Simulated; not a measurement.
# Yb4Cr8, PBE: a self-consistent calculation at fixed positions

Program: an electronic-structure code (development build), plane waves with its own PAW datasets. The cell is a known structure type with other elements put in, at an estimated volume. It was generated, and needn't be a real material.

## Input

Lengths are in Å, energies in eV and positions fractional. Keys for the starting density, mixing and convergence are left out.

```yaml
crystal:
  lattice:
    - [0.0, 7.73579951, 0.0]
    - [3.86789976, 0.0, 0.0]
    - [1.93395038, 1.93395038, -6.6943718]
  atoms:
    - { symbol: Yb, position: [0.0, 0.0, 0.0] }
    - { symbol: Yb, position: [0.5, 0.0, 0.0] }
    - { symbol: Yb, position: [0.375, 0.25, 0.5] }
    - { symbol: Yb, position: [0.875, 0.25, 0.5] }
    - { symbol: Cr, position: [0.2083, 0.4166, 0.1668] }
    - { symbol: Cr, position: [0.7083, 0.4166, 0.1668] }
    - { symbol: Cr, position: [0.0833, 0.6666, 0.6668] }
    - { symbol: Cr, position: [0.5833, 0.6666, 0.6668] }
    - { symbol: Cr, position: [0.1667, 0.8334, 0.3332] }
    - { symbol: Cr, position: [0.6667, 0.8334, 0.3332] }
    - { symbol: Cr, position: [0.2917, 0.5834, 0.8332] }
    - { symbol: Cr, position: [0.7917, 0.5834, 0.8332] }
kpoints:
  mp_grid: { grid: [3, 5, 3], shift: [0.0, 0.0, 0.5] }
magnetization:
  spin_polarized: true
scf:
  occupations: { method: fermi_dirac }
hamiltonian:
  pseudopotentials: { kind: paw }
  xc: pbe
basis:
  ecutwfc: 420
```

## Result

- Free energy: -82192.3130 eV per cell, -6849.3594 eV per atom (its zero depends on the PAW datasets)
- Energy extrapolated to zero smearing: -82191.8961 eV per cell
- Valence electrons: 208
- k-points at the start of the run: 23 (the crystal's symmetry wasn't imposed)
- Spin: collinear

Electrons near each atom are the smooth valence density's integral over a sphere (radii in Å: Yb 1.40, Cr 1.40). The spheres may overlap, only waves up to 11 Å⁻¹ are summed, and the values aren't ionic charges. The spin moments are the program's own, from other spheres that don't overlap.

| Atom | Electrons | Spin moment, μB |
|---|---|---|
| Yb 1 | 22.25 | 0.01 |
| Yb 2 | 22.25 | 0.01 |
| Yb 3 | 22.25 | -0.01 |
| Yb 4 | 22.25 | -0.01 |
| Cr 5 | 13.89 | 1.59 |
| Cr 6 | 13.89 | 1.59 |
| Cr 7 | 13.89 | 1.57 |
| Cr 8 | 13.89 | 1.57 |
| Cr 9 | 13.89 | -1.59 |
| Cr 10 | 13.89 | -1.59 |
| Cr 11 | 13.89 | -1.57 |
| Cr 12 | 13.89 | -1.57 |

Long-wave Fourier components of the smooth valence density, as its integral over the cell times exp(-iG·r), in electrons:

| h k l | d, Å | Re | Im |
|---|---|---|---|
| 0 1 1 | 3.716 | -0.17 | -0.17 |
| 2 0 1 | 3.716 | -0.18 | 0.18 |
| 0 1 0 | 3.716 | -0.17 | 0.17 |
| 2 0 0 | 3.716 | -0.18 | -0.18 |
| 0 0 2 | 3.347 | 29.4 | 0.00 |
| 0 1 2 | 2.923 | 32.4 | -32.4 |
| 2 0 2 | 2.923 | 32.4 | 32.4 |
| 0 1 -1 | 2.923 | 32.4 | 32.4 |
| 2 0 -1 | 2.923 | 32.4 | -32.4 |
| 2 1 2 | 2.532 | 91.6 | 0.00 |
| 2 -1 1 | 2.532 | 91.6 | 0.00 |
| 2 -1 -1 | 2.532 | 91.6 | 0.00 |
| 2 1 0 | 2.532 | 91.6 | 0.00 |
| 0 1 3 | 2.202 | 51.3 | 51.3 |

This state isn't known to be the ground state.
